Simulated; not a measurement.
# BaMoO3, revPBE: a self-consistent calculation at fixed positions

Program: an electronic-structure code (development build), plane waves with its own PAW datasets. The cell is a known structure type with other elements put in, at an estimated volume. It was generated, and needn't be a real material.

## Input

Lengths are in Å, energies in eV and positions fractional. Keys for the starting density, mixing and convergence are left out.

```yaml
crystal:
  lattice:
    - [4.01178734, 0.0, 0.0]
    - [0.0, 4.01178734, 0.0]
    - [0.0, 0.0, 4.0300421]
  atoms:
    - { symbol: Ba, position: [0.0, 0.0, 0.0] }
    - { symbol: Mo, position: [0.5, 0.5, 0.5] }
    - { symbol: O, position: [0.5, 0.5, 0.0] }
    - { symbol: O, position: [0.5, 0.0, 0.5] }
    - { symbol: O, position: [0.0, 0.5, 0.5] }
kpoints:
  mp_grid: { grid: [5, 5, 5], shift: [0.5, 0.5, 0.5] }
magnetization:
  spin_polarized: false
scf:
  occupations: { method: fermi_dirac }
  lower_state_search: "off"
hamiltonian:
  pseudopotentials: { kind: paw }
  xc: revpbe
basis:
  ecutwfc: 420
```

## Result

- Free energy: -12627.6411 eV per cell, -2525.5282 eV per atom (its zero depends on the PAW datasets)
- Energy extrapolated to zero smearing: -12627.5787 eV per cell
- Valence electrons: 42
- k-points at the start of the run: 18
- Spin: not polarised

Electrons near each atom are the smooth valence density's integral over a sphere (radii in Å: Ba 1.40, Mo 1.40, O 0.95). The spheres may overlap, only waves up to 11 Å⁻¹ are summed, and the values aren't ionic charges.

| Atom | Electrons |
|---|---|
| Ba 1 | 7.46 |
| Mo 2 | 13.28 |
| O 3 | 5.75 |
| O 4 | 5.75 |
| O 5 | 5.75 |

Long-wave Fourier components of the smooth valence density, as the integral over the cell of the density times exp(-iG·r), in electrons:

| h k l | d, Å | Re | Im |
|---|---|---|---|
| 0 0 1 | 4.030 | -9.53 | 0.00 |
| 0 1 0 | 4.012 | -9.53 | 0.00 |
| 1 0 0 | 4.012 | -9.53 | 0.00 |
| 0 1 1 | 2.843 | 5.95 | 0.00 |
| 0 1 -1 | 2.843 | 5.95 | 0.00 |
| 1 0 1 | 2.843 | 5.95 | 0.00 |
| 1 0 -1 | 2.843 | 5.95 | 0.00 |
| 1 1 0 | 2.837 | 5.93 | 0.00 |
| 1 -1 0 | 2.837 | 5.93 | 0.00 |
| 1 1 1 | 2.320 | 7.15 | 0.00 |
| 1 1 -1 | 2.320 | 7.15 | 0.00 |
| 1 -1 1 | 2.320 | 7.15 | 0.00 |
| 1 -1 -1 | 2.320 | 7.15 | 0.00 |
| 0 0 2 | 2.015 | 14.5 | 0.00 |

This state isn't known to be the ground state.
